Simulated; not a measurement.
# Ni2Th, PBE: a self-consistent calculation at fixed positions

Program: an electronic-structure code (development build), plane waves with its own PAW datasets. The cell is a known structure type with other elements put in, then strained and with its atoms displaced. It was generated, and needn't be a real material.

## Input

Lengths are in Å, energies in eV and positions fractional. Keys for the starting density, mixing and convergence are left out.

```yaml
crystal:
  lattice:
    - [4.214303, -0.001911, 0.002546]
    - [-2.108806, 3.661972, 0.003357]
    - [0.002415, 0.005071, 4.012014]
  atoms:
    - { symbol: Ni, position: [0.320832, 0.647305, 0.505856] }
    - { symbol: Ni, position: [0.688369, 0.33877, 0.472855] }
    - { symbol: Th, position: [0.976304, 0.961931, 0.981361] }
kpoints:
  mp_grid: { grid: [5, 5, 5], shift: [0.5, 0.5, 0.0] }
magnetization:
  spin_polarized: false
scf:
  occupations: { method: fermi_dirac }
  lower_state_search: "off"
hamiltonian:
  pseudopotentials: { kind: paw }
  xc: pbe
basis:
  ecutwfc: 420
```

## Result

- Free energy: -24914.1793 eV per cell, -8304.7264 eV per atom (its zero depends on the PAW datasets)
- Energy extrapolated to zero smearing: -24914.1257 eV per cell
- Valence electrons: 48
- k-points at the start of the run: 63
- Spin: not polarised

Electrons near each atom are the smooth valence density's integral over a sphere (radii in Å: Ni 1.38, Th 1.40). The spheres may overlap, only waves up to 11 Å⁻¹ are summed, and the values aren't ionic charges.

| Atom | Electrons |
|---|---|
| Ni 1 | 17.64 |
| Ni 2 | 17.64 |
| Th 3 | 8.48 |

Long-wave Fourier components of the smooth valence density, as the integral over the cell of the density times exp(-iG·r), in electrons:

| h k l | d, Å | Re | Im |
|---|---|---|---|
| 0 0 1 | 4.012 | -24.3 | -1.31 |
| 0 1 0 | 3.661 | -11.6 | 0.56 |
| 1 -1 0 | 3.654 | -10.2 | 0.65 |
| 1 0 0 | 3.651 | -6.67 | 1.15 |
| 0 1 1 | 2.708 | 15.0 | 2.40 |
| 1 0 1 | 2.703 | 15.7 | 1.26 |
| 1 -1 -1 | 2.702 | 18.5 | -2.80 |
| 1 -1 1 | 2.701 | 14.1 | 0.02 |
| 0 1 -1 | 2.701 | 19.6 | -0.03 |
| 1 0 -1 | 2.697 | 10.8 | -0.66 |
| 1 -2 0 | 2.113 | 22.9 | -2.96 |
| 1 1 0 | 2.111 | 22.7 | 0.82 |
| 2 -1 0 | 2.107 | 22.8 | -2.11 |
| 0 0 2 | 2.006 | 21.3 | 2.96 |

This state isn't known to be the ground state. Spin polarisation was switched off, and a magnetic state may lie much lower.
